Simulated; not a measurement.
# Na4OI2, LC-ωPBE: a self-consistent calculation at fixed positions

Program: an electronic-structure code (development build), plane waves with its own PAW datasets. The cell is strained, with displaced atoms. It was generated, and needn't be a real material.

## Input

Lengths are in Å, energies in eV and positions fractional. Keys for the starting density, mixing and convergence are left out.

```yaml
crystal:
  lattice:
    - [-0.014365, 4.742595, 0.013138]
    - [4.727751, -0.014365, -0.002772]
    - [2.361439, 2.341621, -8.092682]
  atoms:
    - { symbol: Na, position: [0.477126, 0.98985, 0.999755] }
    - { symbol: Na, position: [0.988301, 0.503404, 0.00342] }
    - { symbol: Na, position: [0.143397, 0.192228, 0.702596] }
    - { symbol: Na, position: [0.865811, 0.874102, 0.271694] }
    - { symbol: O, position: [0.000572, 0.010472, 0.996018] }
    - { symbol: I, position: [0.330836, 0.333717, 0.310128] }
    - { symbol: I, position: [0.695659, 0.697396, 0.688497] }
kpoints:
  mp_grid: { grid: [2, 2, 1], shift: [0, 0, 0] }
magnetization:
  spin_polarized: false
scf:
  occupations: { method: fermi_dirac, width: 0.0756 }
hamiltonian:
  pseudopotentials: { kind: paw }
  xc: lc_wpbe
basis:
  ecutwfc: 420
```

## Result

The hybrid ran on the mesh above. Its free energy and density were then corrected to a 4×4×3 mesh, by adding the change that a PBE run showed between the two meshes.

- Free energy: -21548.3099 eV per cell, -3078.3300 eV per atom (its zero depends on the PAW datasets)
- Valence electrons: 76
- k-points at the start of the run: 4
- Spin: not polarised

Electrons near each atom are the smooth valence density's integral over a sphere (radii in Å: Na 1.40, O 0.95, I 1.40). The spheres may overlap, only waves up to 11 Å⁻¹ are summed, and the values aren't ionic charges.

| Atom | Electrons |
|---|---|
| Na 1 | 8.31 |
| Na 2 | 8.31 |
| Na 3 | 8.22 |
| Na 4 | 8.29 |
| O 5 | 5.60 |
| I 6 | 15.16 |
| I 7 | 15.15 |

Long-wave Fourier components of the smooth valence density, as the integral over the cell of the density times exp(-iG·r), in electrons:

| h k l | d, Å | Re | Im |
|---|---|---|---|
| 0 0 1 | 8.098 | 7.57 | -0.34 |
| 1 0 0 | 4.558 | 4.61 | 0.10 |
| 1 0 1 | 4.545 | -3.40 | 1.36 |
| 0 1 1 | 4.540 | -2.01 | 0.94 |
| 0 1 0 | 4.537 | 2.72 | -0.34 |
| 0 0 2 | 4.049 | -11.1 | -2.33 |
| 1 0 -1 | 3.573 | 16.0 | -1.15 |
| 0 1 2 | 3.559 | 14.8 | -0.51 |
| 0 1 -1 | 3.555 | 15.6 | 1.39 |
| 1 0 2 | 3.553 | 14.1 | -3.87 |
| 1 -1 0 | 3.358 | 27.0 | 1.88 |
| 1 1 1 | 3.338 | 25.5 | -7.70 |
| 1 -1 -1 | 3.107 | -17.7 | -1.33 |
| 1 -1 1 | 3.097 | -20.7 | -1.95 |

This state isn't known to be the ground state.
